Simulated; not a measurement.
# Os2O, PBE: a self-consistent calculation at fixed positions

Program: an electronic-structure code (development build), plane waves with its own PAW datasets. The cell is a known structure type with other elements put in, at an estimated volume. It was generated, and needn't be a real material.

## Input

Lengths are in Å, energies in eV and positions fractional. Keys for the starting density, mixing and convergence are left out.

```yaml
crystal:
  lattice:
    - [0.0, 2.451685, 2.451685]
    - [2.451685, 0.0, 2.451685]
    - [2.451685, 2.451685, 0.0]
  atoms:
    - { symbol: Os, position: [0.25, 0.25, 0.25] }
    - { symbol: Os, position: [0.75, 0.75, 0.75] }
    - { symbol: O, position: [0.0, 0.0, 0.0] }
kpoints:
  mp_grid: { grid: [6, 6, 6], shift: [0.0, 0.0, 0.0] }
magnetization:
  spin_polarized: false
scf:
  occupations: { method: fermi_dirac }
  lower_state_search: "off"
hamiltonian:
  pseudopotentials: { kind: paw }
  xc: pbe
basis:
  ecutwfc: 420
```

## Result

- Free energy: -23325.9678 eV per cell, -7775.3226 eV per atom (its zero depends on the PAW datasets)
- Energy extrapolated to zero smearing: -23325.9144 eV per cell
- Valence electrons: 38
- k-points at the start of the run: 16
- Spin: not polarised

Electrons near each atom are the smooth valence density's integral over a sphere (radii in Å: Os 1.40, O 0.95). The spheres may overlap, only waves up to 11 Å⁻¹ are summed, and the values aren't ionic charges.

| Atom | Electrons |
|---|---|
| Os 1 | 15.98 |
| Os 2 | 15.98 |
| O 3 | 5.96 |

Long-wave Fourier components of the smooth valence density, as its integral over the cell times exp(-iG·r), in electrons:

| h k l | d, Å | Re | Im |
|---|---|---|---|
| 0 0 1 | 2.831 | 4.04 | 0.00 |
| 0 1 0 | 2.831 | 4.04 | 0.00 |
| 1 0 0 | 2.831 | 4.04 | 0.00 |
| 1 1 1 | 2.831 | 4.04 | 0.00 |
| 0 1 1 | 2.452 | -10.6 | 0.00 |
| 1 0 1 | 2.452 | -10.6 | 0.00 |
| 1 1 0 | 2.452 | -10.6 | 0.00 |
| 0 1 -1 | 1.734 | 10.0 | 0.00 |
| 1 0 -1 | 1.734 | 10.0 | 0.00 |
| 1 1 2 | 1.734 | 10.0 | 0.00 |
| 1 2 1 | 1.734 | 10.0 | 0.00 |
| 1 -1 0 | 1.734 | 10.0 | 0.00 |
| 2 1 1 | 1.734 | 10.0 | 0.00 |
| 0 1 2 | 1.478 | 1.80 | 0.00 |

This state isn't known to be the ground state.
